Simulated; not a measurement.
# Ni2Se2, a composed functional: a self-consistent calculation at fixed positions

Program: an electronic-structure code (development build), plane waves with its own PAW datasets. The cell matches entry 1011367 of the Crystallography Open Database, at 1.005 times its volume per atom.

## Input

Lengths are in Å, energies in eV and positions fractional. Keys for the starting density, mixing and convergence are left out.

```yaml
crystal:
  lattice:
    - [1.832963, 3.174781, 0.0]
    - [-1.832963, 3.174781, 0.0]
    - [0.0, 0.0, 5.338629]
  atoms:
    - { symbol: Ni, position: [0.0, 0.0, 0.0], spin: 2.0 }
    - { symbol: Ni, position: [0.0, 0.0, 0.5], spin: 2.0 }
    - { symbol: Se, position: [0.3333, 0.3334, 0.25] }
    - { symbol: Se, position: [0.6666, 0.6667, 0.75] }
kpoints:
  mp_grid: { grid: [6, 6, 4], shift: [0, 0, 0] }
magnetization:
  spin_polarized: true
scf:
  occupations: { method: fermi_dirac }
hamiltonian:
  pseudopotentials: { kind: paw }
  xc:
    exchange: pbe
    correlation: pbe
    exx: { coeff: 0.174, omega: 0.304 }
basis:
  ecutwfc: 420
```

## Result

- Free energy: -22618.3850 eV per cell, -5654.5962 eV per atom (its zero depends on the PAW datasets)
- Energy extrapolated to zero smearing: -22618.3817 eV per cell
- Valence electrons: 68
- k-points at the start of the run: 39
- Spin: collinear
- Total spin moment of the cell: about 0.0 μB

Electrons near each atom are the smooth valence density's integral over a sphere (radii in Å: Ni 1.38, Se 1.40). The spheres may overlap, only waves up to 11 Å⁻¹ are summed, and the values aren't ionic charges. The spin moments are the program's own, from other spheres that don't overlap.

| Atom | Electrons | Spin moment, μB |
|---|---|---|
| Ni 1 | 17.61 | -1.19 |
| Ni 2 | 17.61 | 1.19 |
| Se 3 | 15.19 | 0.00 |
| Se 4 | 15.19 | 0.00 |

Long-wave Fourier components of the smooth valence density, as its integral over the cell times exp(-iG·r), in electrons:

| h k l | d, Å | Re | Im |
|---|---|---|---|
| 1 0 0 | 3.175 | 16.6 | 0.00 |
| 0 1 0 | 3.175 | 16.6 | 0.00 |
| 1 1 0 | 3.175 | 16.6 | 0.00 |
| 1 0 1 | 2.729 | -17.7 | -0.01 |
| 1 0 -1 | 2.729 | 17.7 | 0.01 |
| 0 1 1 | 2.729 | -17.7 | 0.01 |
| 0 1 -1 | 2.729 | 17.7 | -0.01 |
| 1 1 1 | 2.729 | 17.7 | 0.00 |
| 1 1 -1 | 2.729 | -17.7 | 0.00 |
| 0 0 2 | 2.669 | 5.53 | 0.00 |
| 0 1 2 | 2.043 | 29.2 | 0.00 |
| 0 1 -2 | 2.043 | 29.2 | 0.00 |
| 1 0 2 | 2.043 | 29.2 | 0.00 |
| 1 0 -2 | 2.043 | 29.2 | 0.00 |

This state isn't known to be the ground state.
